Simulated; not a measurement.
# OF6Zn, r2SCAN: a self-consistent calculation at fixed positions

Program: an electronic-structure code (development build), plane waves with its own PAW datasets. The cell is a known structure type with other elements put in, at an estimated volume. It was generated, and needn't be a real material.

## Input

Lengths are in Å, energies in eV and positions fractional. Keys for the starting density, mixing and convergence are left out.

```yaml
crystal:
  lattice:
    - [2.402417, 4.161101, 0.0]
    - [-2.402417, 4.161101, 0.0]
    - [0.0, -2.774068, 4.444635]
  atoms:
    - { symbol: O, position: [0.0, 0.0, 0.0] }
    - { symbol: F, position: [0.234, 0.644, 0.745] }
    - { symbol: F, position: [0.867, 0.234, 0.745] }
    - { symbol: F, position: [0.644, 0.867, 0.745] }
    - { symbol: F, position: [0.766, 0.356, 0.255] }
    - { symbol: F, position: [0.133, 0.766, 0.255] }
    - { symbol: F, position: [0.356, 0.133, 0.255] }
    - { symbol: Zn, position: [0.5, 0.5, 0.5] }
kpoints:
  mp_grid: { grid: [5, 5, 4], shift: [0.5, 0.5, 0.0] }
magnetization:
  spin_polarized: false
scf:
  occupations: { method: fermi_dirac }
  lower_state_search: "off"
hamiltonian:
  pseudopotentials: { kind: paw }
  xc: r2scan
basis:
  ecutwfc: 500
```

## Result

- Free energy: -8736.9950 eV per cell, -1092.1244 eV per atom (its zero depends on the PAW datasets)
- Energy extrapolated to zero smearing: -8736.9904 eV per cell
- Valence electrons: 60
- k-points at the start of the run: 51
- Spin: not polarised

Electrons near each atom are the smooth valence density's integral over a sphere (radii in Å: O 0.95, F 0.96, Zn 1.40). The spheres may overlap, only waves up to 11 Å⁻¹ are summed, and the values aren't ionic charges.

| Atom | Electrons |
|---|---|
| O 1 | 5.00 |
| F 2 | 6.59 |
| F 3 | 6.59 |
| F 4 | 6.59 |
| F 5 | 6.59 |
| F 6 | 6.59 |
| F 7 | 6.59 |
| Zn 8 | 12.51 |

Long-wave Fourier components of the smooth valence density, as its integral over the cell times exp(-iG·r), in electrons:

| h k l | d, Å | Re | Im |
|---|---|---|---|
| 0 0 1 | 4.445 | -6.03 | 0.00 |
| 0 1 0 | 3.972 | -2.90 | 0.00 |
| 1 0 0 | 3.972 | -2.90 | 0.00 |
| 1 1 -1 | 3.972 | -2.90 | 0.00 |
| 0 1 -1 | 3.530 | 19.2 | 0.00 |
| 1 0 -1 | 3.530 | 19.2 | 0.00 |
| 1 1 0 | 3.530 | 19.2 | 0.00 |
| 0 1 1 | 2.602 | 5.78 | 0.00 |
| 1 0 1 | 2.602 | 5.78 | 0.00 |
| 1 1 -2 | 2.602 | 5.78 | 0.00 |
| 1 2 -1 | 2.402 | -1.94 | 0.00 |
| 1 -1 0 | 2.402 | -1.94 | 0.00 |
| 2 1 -1 | 2.402 | -1.94 | 0.00 |
| 0 1 -2 | 2.245 | -5.54 | 0.00 |

This state isn't known to be the ground state.
